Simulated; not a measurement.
# Ge2Ru2Yb, HSE06: a self-consistent calculation at fixed positions

Program: an electronic-structure code (development build), plane waves with its own PAW datasets. The cell is strained, with displaced atoms. It was generated, and needn't be a real material.

## Input

Lengths are in Å, energies in eV and positions fractional. Keys for the starting density, mixing and convergence are left out.

```yaml
crystal:
  lattice:
    - [0.024376, 4.167676, -0.014472]
    - [4.229883, 0.024376, 0.022884]
    - [2.100551, 2.112835, -4.777165]
  atoms:
    - { symbol: Ge, position: [0.347702, 0.329477, 0.267296] }
    - { symbol: Ge, position: [0.574302, 0.665402, 0.772897] }
    - { symbol: Ru, position: [0.689803, 0.223434, 0.502683] }
    - { symbol: Ru, position: [0.262115, 0.757921, 0.521658] }
    - { symbol: Yb, position: [0.974629, 0.922621, 0.044416] }
kpoints:
  mp_grid: { grid: [3, 3, 2], shift: [0, 0, 0] }
magnetization:
  spin_polarized: false
scf:
  occupations: { method: fermi_dirac }
hamiltonian:
  pseudopotentials: { kind: paw }
  xc: hse06
basis:
  ecutwfc: 420
```

## Result

The hybrid ran on the mesh above. Its free energy and density were then corrected to a 5×5×4 mesh, by adding the change that a PBE run showed between the two meshes.

- Free energy: -34147.1943 eV per cell, -6829.4389 eV per atom (its zero depends on the PAW datasets)
- Valence electrons: 84
- k-points at the start of the run: 10
- Spin: not polarised

Electrons near each atom are the smooth valence density's integral over a sphere (radii in Å: Ge 1.40, Ru 1.40, Yb 1.40). The spheres may overlap, only waves up to 11 Å⁻¹ are summed, and the values aren't ionic charges.

| Atom | Electrons |
|---|---|
| Ge 1 | 13.80 |
| Ge 2 | 13.82 |
| Ru 3 | 15.60 |
| Ru 4 | 15.59 |
| Yb 5 | 22.21 |

Long-wave Fourier components of the smooth valence density, as its integral over the cell times exp(-iG·r), in electrons:

| h k l | d, Å | Re | Im |
|---|---|---|---|
| 0 0 1 | 4.781 | -6.13 | -3.64 |
| 0 1 0 | 3.884 | 8.35 | 8.78 |
| 0 1 1 | 3.852 | -4.78 | 6.06 |
| 1 0 1 | 3.830 | 10.7 | -3.47 |
| 1 0 0 | 3.811 | -2.83 | -1.84 |
| 1 1 1 | 2.986 | 16.4 | 6.10 |
| 1 -1 0 | 2.951 | 14.2 | -2.92 |
| 0 1 -1 | 2.559 | 24.9 | 12.3 |
| 1 0 2 | 2.541 | 20.9 | -5.84 |
| 1 1 0 | 2.536 | 23.5 | 11.2 |
| 0 1 2 | 2.532 | 26.2 | -3.27 |
| 1 1 2 | 2.530 | 33.2 | 2.15 |
| 1 -1 1 | 2.526 | 22.5 | -8.73 |
| 1 0 -1 | 2.523 | 26.4 | 10.9 |

This state isn't known to be the ground state.
